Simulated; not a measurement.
# BeSe, PBE: a self-consistent calculation at fixed positions

Program: an electronic-structure code (development build), plane waves with its own PAW datasets. The cell is a known structure type with other elements put in, then strained and with its atoms displaced. It was generated, and needn't be a real material.

## Input

Lengths are in Å, energies in eV and positions fractional. Keys for the starting density, mixing and convergence are left out.

```yaml
crystal:
  lattice:
    - [-0.003514, 2.46107, 2.451626]
    - [2.451484, 0.009819, 2.438293]
    - [2.450832, 2.447085, 0.010472]
  atoms:
    - { symbol: Be, position: [0.06338, 0.924997, 0.954164] }
    - { symbol: Se, position: [0.424921, 0.557657, 0.459033] }
kpoints:
  mp_grid: { grid: [6, 6, 6], shift: [0.0, 0.0, 0.0] }
magnetization:
  spin_polarized: false
scf:
  occupations: { method: gaussian, width: 0.0915 }
  lower_state_search: "off"
hamiltonian:
  pseudopotentials: { kind: paw }
  xc: pbe
basis:
  ecutwfc: 420
```

## Result

- Free energy: -5562.3419 eV per cell, -2781.1710 eV per atom (its zero depends on the PAW datasets)
- Energy extrapolated to zero smearing: -5562.3418 eV per cell
- Valence electrons: 18
- k-points at the start of the run: 112
- Spin: not polarised

Electrons near each atom are the smooth valence density's integral over a sphere (radii in Å: Be 1.31, Se 1.40). The spheres may overlap, only waves up to 11 Å⁻¹ are summed, and the values aren't ionic charges.

| Atom | Electrons |
|---|---|
| Be 1 | 2.00 |
| Se 2 | 15.28 |

Long-wave Fourier components of the smooth valence density, as its integral over the cell times exp(-iG·r), in electrons:

| h k l | d, Å | Re | Im |
|---|---|---|---|
| 1 0 0 | 2.838 | -8.99 | -5.07 |
| 1 1 1 | 2.832 | -9.46 | -3.64 |
| 0 1 0 | 2.817 | -9.44 | 4.01 |
| 0 0 1 | 2.816 | -9.77 | -2.56 |
| 0 1 1 | 2.453 | 9.46 | -0.76 |
| 1 0 1 | 2.449 | 7.22 | 6.15 |
| 1 1 0 | 2.440 | 9.52 | 1.03 |
| 2 1 1 | 1.737 | 4.42 | 4.91 |
| 1 -1 0 | 1.735 | 4.40 | 4.88 |
| 1 1 2 | 1.732 | 5.30 | 3.82 |
| 1 0 -1 | 1.731 | 6.43 | 1.40 |
| 1 2 1 | 1.729 | 6.57 | 0.02 |
| 0 1 -1 | 1.720 | 5.31 | -3.80 |
| 2 0 1 | 1.481 | -2.05 | -5.14 |

This state isn't known to be the ground state.
